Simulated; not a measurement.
# Cr, r2SCAN: a self-consistent calculation at fixed positions

Program: an electronic-structure code (development build), plane waves with its own PAW datasets. The system is an isolated atom, molecule or cluster in a periodic box.

## Input

Lengths are in Å, energies in eV and positions fractional. Keys for the starting density, mixing and convergence are left out.

```yaml
crystal:
  lattice:
    - [9.12469, 0.0, 0.0]
    - [0.0, 9.189503, 0.0]
    - [0.0, 0.0, 9.315136]
  atoms:
    - { symbol: Cr, position: [0.5, 0.5, 0.5], spin: 6.0 }
kpoints:
  mp_grid: { grid: [1, 1, 1], shift: [0.0, 0.0, 0.0] }
magnetization:
  spin_polarized: true
scf:
  occupations: { method: fermi_dirac }
hamiltonian:
  pseudopotentials: { kind: paw }
  xc: r2scan
basis:
  ecutwfc: 500
```

## Result

- Free energy: -3379.2383 eV per cell, -3379.2383 eV per atom (its zero depends on the PAW datasets)
- Energy extrapolated to zero smearing: -3379.2383 eV per cell
- Valence electrons: 14
- k-points at the start of the run: 1
- Spin: collinear
- Total spin moment of the cell: about 6.0 μB

Electrons near each atom are the smooth valence density's integral over a sphere (radii in Å: Cr 1.40). The spheres may overlap, only waves up to 11 Å⁻¹ are summed, and the values aren't ionic charges. The spin moments are the program's own, from other spheres that don't overlap.

| Atom | Electrons | Spin moment, μB |
|---|---|---|
| Cr 1 | 12.80 | 5.99 |

Long-wave Fourier components of the smooth valence density, as its integral over the cell times exp(-iG·r), in electrons:

| h k l | d, Å | Re | Im |
|---|---|---|---|
| 0 0 1 | 9.315 | -13.3 | 0.00 |
| 0 1 0 | 9.190 | -13.3 | 0.00 |
| 1 0 0 | 9.125 | -13.3 | 0.00 |
| 0 1 1 | 6.542 | 12.7 | 0.00 |
| 0 1 -1 | 6.542 | 12.7 | 0.00 |
| 1 0 1 | 6.518 | 12.6 | 0.00 |
| 1 0 -1 | 6.518 | 12.6 | 0.00 |
| 1 1 0 | 6.475 | 12.6 | 0.00 |
| 1 -1 0 | 6.475 | 12.6 | 0.00 |
| 1 1 1 | 5.317 | -12.1 | 0.00 |
| 1 1 -1 | 5.317 | -12.1 | 0.00 |
| 1 -1 1 | 5.317 | -12.1 | 0.00 |
| 1 -1 -1 | 5.317 | -12.1 | 0.00 |
| 0 0 2 | 4.658 | 11.6 | 0.00 |

This state isn't known to be the ground state.
